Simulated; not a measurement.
# EuPd2, a composed functional: a self-consistent calculation at fixed positions

Program: an electronic-structure code (development build), plane waves with its own PAW datasets. The cell is a known structure type with other elements put in, at an estimated volume. It was generated, and needn't be a real material.

## Input

Lengths are in Å, energies in eV and positions fractional. Keys for the starting density, mixing and convergence are left out.

```yaml
crystal:
  lattice:
    - [0.0, 3.67699673, 0.0]
    - [3.67699673, 0.0, 0.0]
    - [1.83849887, 1.83849887, -4.45713168]
  atoms:
    - { symbol: Eu, position: [0.0, 0.0, 0.0] }
    - { symbol: Pd, position: [0.333, 0.333, 0.334] }
    - { symbol: Pd, position: [0.667, 0.667, 0.666] }
kpoints:
  mp_grid: { grid: [5, 5, 4], shift: [0.0, 0.0, 0.0] }
magnetization:
  spin_polarized: false
scf:
  occupations: { method: tetrahedron }
hamiltonian:
  pseudopotentials: { kind: paw }
  xc: { exchange: r2scan, correlation: pbesol }
basis:
  ecutwfc: 500
```

## Result

- Free energy: -22773.8987 eV per cell, -7591.2996 eV per atom (its zero depends on the PAW datasets)
- Valence electrons: 53
- k-points at the start of the run: 51 (the crystal's symmetry wasn't imposed)
- Spin: not polarised

Electrons near each atom are the smooth valence density's integral over a sphere (radii in Å: Eu 1.40, Pd 1.40). The spheres may overlap, only waves up to 11 Å⁻¹ are summed, and the values aren't ionic charges.

| Atom | Electrons |
|---|---|
| Eu 1 | 14.76 |
| Pd 2 | 17.30 |
| Pd 3 | 17.30 |

Long-wave Fourier components of the smooth valence density, as its integral over the cell times exp(-iG·r), in electrons:

| h k l | d, Å | Re | Im |
|---|---|---|---|
| 0 0 1 | 4.457 | -2.19 | 0.00 |
| 0 1 1 | 3.399 | -2.20 | 0.00 |
| 1 0 1 | 3.399 | -2.21 | 0.00 |
| 0 1 0 | 3.399 | -2.20 | 0.00 |
| 1 0 0 | 3.399 | -2.21 | 0.00 |
| 1 -1 0 | 2.600 | 28.9 | 0.00 |
| 1 1 1 | 2.600 | 28.9 | 0.00 |
| 0 1 2 | 2.311 | 25.3 | 0.00 |
| 1 0 2 | 2.311 | 25.3 | 0.00 |
| 0 1 -1 | 2.311 | 25.3 | 0.00 |
| 1 0 -1 | 2.311 | 25.3 | 0.00 |
| 1 1 2 | 2.246 | -1.77 | 0.00 |
| 1 -1 1 | 2.246 | -1.78 | 0.00 |
| 1 -1 -1 | 2.246 | -1.78 | 0.00 |

This state isn't known to be the ground state.
